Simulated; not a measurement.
# CrSe2Li, HSE06: a self-consistent calculation at fixed positions

Program: an electronic-structure code (development build), plane waves with its own PAW datasets. The cell is a known structure type with other elements put in, at an estimated volume. It was generated, and needn't be a real material.

## Input

Lengths are in Å, energies in eV and positions fractional. Keys for the starting density, mixing and convergence are left out.

```yaml
crystal:
  lattice:
    - [1.826319, 3.163273, 0.0]
    - [-1.826319, 3.163273, 0.0]
    - [0.0, 0.0, 6.362524]
  atoms:
    - { symbol: Cr, position: [0.0, 0.0, 0.0] }
    - { symbol: Se, position: [0.3333, 0.3334, 0.2247] }
    - { symbol: Se, position: [0.6667, 0.6666, 0.7753] }
    - { symbol: Li, position: [0.0, 0.0, 0.5] }
kpoints:
  mp_grid: { grid: [4, 4, 2], shift: [0, 0, 0] }
magnetization:
  spin_polarized: false
scf:
  occupations: { method: fermi_dirac, width: 0.0841 }
hamiltonian:
  pseudopotentials: { kind: paw }
  xc: hse06
basis:
  ecutwfc: 420
```

## Result

The hybrid ran on the mesh above. Its free energy and density were then corrected to a 6×6×3 mesh, by adding the change that a PBE run showed between the two meshes.

- Free energy: -14523.8696 eV per cell, -3630.9674 eV per atom (its zero depends on the PAW datasets)
- Valence electrons: 49
- k-points at the start of the run: 14
- Spin: not polarised

Electrons near each atom are the smooth valence density's integral over a sphere (radii in Å: Cr 1.40, Se 1.40, Li 1.40). The spheres may overlap, only waves up to 11 Å⁻¹ are summed, and the values aren't ionic charges.

| Atom | Electrons |
|---|---|
| Cr 1 | 13.23 |
| Se 2 | 15.12 |
| Se 3 | 15.12 |
| Li 4 | 2.61 |

Long-wave Fourier components of the smooth valence density, as its integral over the cell times exp(-iG·r), in electrons:

| h k l | d, Å | Re | Im |
|---|---|---|---|
| 0 0 1 | 6.362 | 14.6 | 0.00 |
| 0 0 2 | 3.181 | -9.98 | 0.00 |
| 0 1 0 | 3.163 | 0.25 | 0.00 |
| 1 0 0 | 3.163 | 0.20 | 0.00 |
| 1 1 0 | 3.163 | 0.20 | 0.00 |
| 0 1 1 | 2.833 | -12.4 | 0.00 |
| 0 1 -1 | 2.833 | 23.4 | 0.00 |
| 1 0 1 | 2.833 | -12.4 | 0.00 |
| 1 0 -1 | 2.833 | 23.4 | 0.00 |
| 1 1 1 | 2.833 | 23.4 | 0.00 |
| 1 1 -1 | 2.833 | -12.4 | 0.00 |
| 0 1 2 | 2.243 | 12.6 | 0.00 |
| 0 1 -2 | 2.243 | 21.8 | 0.00 |
| 1 0 2 | 2.243 | 12.4 | 0.00 |

This state isn't known to be the ground state.
